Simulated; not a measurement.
# ReAg2Br6, PBE: a self-consistent calculation at fixed positions

Program: an electronic-structure code (development build), plane waves with its own PAW datasets. The cell is disordered. It was generated, and needn't be a real material.

## Input

Lengths are in Å, energies in eV and positions fractional. Keys for the starting density, mixing and convergence are left out.

```yaml
crystal:
  lattice:
    - [7.250666, -0.15177, 0.413105]
    - [0.863783, 6.277495, -0.116092]
    - [0.196279, -1.5381, 5.775942]
  atoms:
    - { symbol: Re, position: [0.409364, 0.897523, 0.289644] }
    - { symbol: Ag, position: [0.834394, 0.856599, 0.446225] }
    - { symbol: Ag, position: [0.205361, 0.557106, 0.538317] }
    - { symbol: Br, position: [0.989194, 0.256091, 0.767983] }
    - { symbol: Br, position: [0.33536, 0.99152, 0.827216] }
    - { symbol: Br, position: [0.032329, 0.176275, 0.224223] }
    - { symbol: Br, position: [0.558072, 0.293897, 0.121567] }
    - { symbol: Br, position: [0.817715, 0.850452, 0.945047] }
    - { symbol: Br, position: [0.590044, 0.493005, 0.724265] }
kpoints:
  mp_grid: { grid: [3, 3, 3], shift: [0.0, 0.5, 0.5] }
magnetization:
  spin_polarized: false
scf:
  occupations: { method: fermi_dirac }
  lower_state_search: "off"
hamiltonian:
  pseudopotentials: { kind: paw }
  xc: pbe
basis:
  ecutwfc: 420
```

## Result

- Free energy: -42739.1553 eV per cell, -4748.7950 eV per atom (its zero depends on the PAW datasets)
- Energy extrapolated to zero smearing: -42738.8909 eV per cell
- Valence electrons: 95
- k-points at the start of the run: 14
- Spin: not polarised

Electrons near each atom are the smooth valence density's integral over a sphere (radii in Å: Re 1.40, Ag 1.40, Br 1.40). The spheres may overlap, only waves up to 11 Å⁻¹ are summed, and the values aren't ionic charges.

| Atom | Electrons |
|---|---|
| Re 1 | 12.85 |
| Ag 2 | 17.73 |
| Ag 3 | 17.73 |
| Br 4 | 5.92 |
| Br 5 | 5.90 |
| Br 6 | 5.89 |
| Br 7 | 5.86 |
| Br 8 | 5.93 |
| Br 9 | 5.88 |

Long-wave Fourier components of the smooth valence density, as its integral over the cell times exp(-iG·r), in electrons:

| h k l | d, Å | Re | Im |
|---|---|---|---|
| 1 0 0 | 7.156 | 3.12 | -3.93 |
| 0 1 0 | 6.041 | 8.68 | 15.3 |
| 0 0 1 | 5.713 | -22.8 | -5.09 |
| 1 1 0 | 4.987 | -4.59 | 11.7 |
| 0 1 -1 | 4.896 | 2.72 | -2.94 |
| 1 0 1 | 4.776 | -8.27 | 11.8 |
| 1 -1 0 | 4.318 | 2.79 | 13.3 |
| 1 0 -1 | 4.208 | -11.3 | 0.81 |
| 1 1 -1 | 4.054 | 4.93 | -25.8 |
| 1 -1 1 | 4.028 | -0.43 | -13.2 |
| 0 1 1 | 3.667 | 11.6 | -31.8 |
| 2 0 0 | 3.578 | -7.63 | 12.6 |
| 1 1 1 | 3.517 | 1.45 | -16.8 |
| 2 1 0 | 3.295 | -10.8 | 10.5 |

This state isn't known to be the ground state.
